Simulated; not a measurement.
# BaBi2NiC5, HSE06: a self-consistent calculation at fixed positions

Program: an electronic-structure code (development build), plane waves with its own PAW datasets. The cell is a known structure type with other elements put in, at an estimated volume. It was generated, and needn't be a real material.

## Input

Lengths are in Å, energies in eV and positions fractional. Keys for the starting density, mixing and convergence are left out.

```yaml
crystal:
  lattice:
    - [0.0, 6.015701, 0.0]
    - [3.897355, 0.0, 0.0]
    - [1.948678, 3.007851, -5.918426]
  atoms:
    - { symbol: Ba, position: [0.0, 0.0, 0.0] }
    - { symbol: Bi, position: [0.7025, 0.2025, 0.595] }
    - { symbol: Bi, position: [0.2975, 0.7975, 0.405] }
    - { symbol: Ni, position: [0.5, 0.5, 0.0] }
    - { symbol: C, position: [0.115, 0.354, 0.292] }
    - { symbol: C, position: [0.593, 0.354, 0.292] }
    - { symbol: C, position: [0.885, 0.646, 0.708] }
    - { symbol: C, position: [0.407, 0.646, 0.708] }
    - { symbol: C, position: [0.5, 0.0, 0.0] }
kpoints:
  mp_grid: { grid: [2, 3, 2], shift: [0, 0, 0] }
magnetization:
  spin_polarized: false
scf:
  occupations: { method: fermi_dirac }
hamiltonian:
  pseudopotentials: { kind: paw }
  xc: hse06
basis:
  ecutwfc: 420
```

## Result

The hybrid ran on the mesh above. Its free energy and density were then corrected to a 4×5×3 mesh, by adding the change that a PBE run showed between the two meshes.

- Free energy: -37828.4252 eV per cell, -4203.1584 eV per atom (its zero depends on the PAW datasets)
- Valence electrons: 78
- k-points at the start of the run: 6
- Spin: not polarised

Electrons near each atom are the smooth valence density's integral over a sphere (radii in Å: Ba 1.40, Bi 1.40, Ni 1.38, C 1.06). The spheres may overlap, only waves up to 11 Å⁻¹ are summed, and the values aren't ionic charges.

| Atom | Electrons |
|---|---|
| Ba 1 | 7.40 |
| Bi 2 | 12.86 |
| Bi 3 | 12.86 |
| Ni 4 | 18.14 |
| C 5 | 3.42 |
| C 6 | 3.42 |
| C 7 | 3.42 |
| C 8 | 3.42 |
| C 9 | 3.62 |

Long-wave Fourier components of the smooth valence density, as its integral over the cell times exp(-iG·r), in electrons:

| h k l | d, Å | Re | Im |
|---|---|---|---|
| 0 0 1 | 5.918 | 3.32 | 0.00 |
| 1 0 1 | 5.363 | -20.4 | 0.00 |
| 1 0 0 | 5.363 | -20.4 | 0.00 |
| 0 1 1 | 3.702 | -8.55 | 0.00 |
| 0 1 0 | 3.702 | -8.55 | 0.00 |
| 1 0 2 | 3.299 | 1.46 | 0.00 |
| 1 0 -1 | 3.299 | 1.47 | 0.00 |
| 1 -1 0 | 3.271 | -0.94 | 0.00 |
| 1 1 1 | 3.271 | -0.94 | 0.00 |
| 2 0 1 | 3.008 | 25.7 | 0.00 |
| 0 0 2 | 2.959 | 17.0 | 0.00 |
| 1 1 0 | 2.863 | 26.4 | 0.00 |
| 1 1 2 | 2.863 | 26.4 | 0.00 |
| 1 -1 1 | 2.863 | 26.4 | 0.00 |

This state isn't known to be the ground state.
